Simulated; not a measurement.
# Tm4O8Mg2, PBE: a self-consistent calculation at fixed positions

Program: an electronic-structure code (development build), plane waves with its own PAW datasets. The cell is a known structure type with other elements put in, then strained and with its atoms displaced. It was generated, and needn't be a real material.

## Input

Lengths are in Å, energies in eV and positions fractional. Keys for the starting density, mixing and convergence are left out.

```yaml
crystal:
  lattice:
    - [-0.081562, 4.574668, 4.519411]
    - [4.880078, -0.25039, 4.688238]
    - [4.755048, 4.618466, -0.12536]
  atoms:
    - { symbol: Tm, position: [0.624556, 0.616138, 0.626999] }
    - { symbol: Tm, position: [0.125893, 0.628512, 0.621291] }
    - { symbol: Tm, position: [0.609445, 0.625198, 0.13843] }
    - { symbol: Tm, position: [0.636949, 0.118668, 0.622601] }
    - { symbol: O, position: [0.382156, 0.377353, 0.376183] }
    - { symbol: O, position: [0.383885, 0.87595, 0.87803] }
    - { symbol: O, position: [0.386103, 0.373853, 0.869406] }
    - { symbol: O, position: [0.880507, 0.385686, 0.862619] }
    - { symbol: O, position: [0.839459, 0.384469, 0.388028] }
    - { symbol: O, position: [0.869651, 0.873159, 0.876607] }
    - { symbol: O, position: [0.38915, 0.856997, 0.373366] }
    - { symbol: O, position: [0.863952, 0.881453, 0.388261] }
    - { symbol: Mg, position: [0.993377, 0.000204, 0.004527] }
    - { symbol: Mg, position: [0.22957, 0.250166, 0.27515] }
kpoints:
  mp_grid: { grid: [4, 3, 3], shift: [0.0, 0.5, 0.5] }
magnetization:
  spin_polarized: false
scf:
  occupations: { method: fermi_dirac }
  lower_state_search: "off"
hamiltonian:
  pseudopotentials: { kind: paw }
  xc: pbe
basis:
  ecutwfc: 420
```

## Result

- Free energy: -60050.8004 eV per cell, -4289.3429 eV per atom (its zero depends on the PAW datasets)
- Energy extrapolated to zero smearing: -60049.9795 eV per cell
- Valence electrons: 160
- k-points at the start of the run: 19
- Spin: not polarised

Electrons near each atom are the smooth valence density's integral over a sphere (radii in Å: Tm 1.40, O 0.95, Mg 1.40). The spheres may overlap, only waves up to 11 Å⁻¹ are summed, and the values aren't ionic charges.

| Atom | Electrons |
|---|---|
| Tm 1 | 20.96 |
| Tm 2 | 20.89 |
| Tm 3 | 20.95 |
| Tm 4 | 20.90 |
| O 5 | 5.66 |
| O 6 | 5.62 |
| O 7 | 5.60 |
| O 8 | 5.61 |
| O 9 | 5.69 |
| O 10 | 5.64 |
| O 11 | 5.63 |
| O 12 | 5.64 |
| Mg 13 | 9.15 |
| Mg 14 | 9.04 |

Long-wave Fourier components of the smooth valence density, as its integral over the cell times exp(-iG·r), in electrons:

| h k l | d, Å | Re | Im |
|---|---|---|---|
| 0 1 0 | 5.691 | -20.5 | 20.6 |
| 0 0 1 | 5.500 | -23.4 | 18.9 |
| 1 0 0 | 5.421 | -21.0 | 21.5 |
| 1 1 1 | 5.301 | -21.3 | -19.9 |
| 0 1 1 | 4.855 | 2.91 | 1.01 |
| 1 0 1 | 4.712 | -1.44 | 0.44 |
| 1 1 0 | 4.660 | 4.61 | -0.47 |
| 1 -1 0 | 3.456 | 15.1 | 3.54 |
| 0 1 -1 | 3.421 | 14.9 | 0.29 |
| 1 2 1 | 3.374 | 14.9 | -3.44 |
| 1 0 -1 | 3.350 | 14.9 | -3.73 |
| 1 1 2 | 3.311 | 14.6 | 0.25 |
| 2 1 1 | 3.214 | 14.5 | -0.83 |
| 0 2 1 | 2.968 | 26.7 | 31.3 |

This state isn't known to be the ground state.
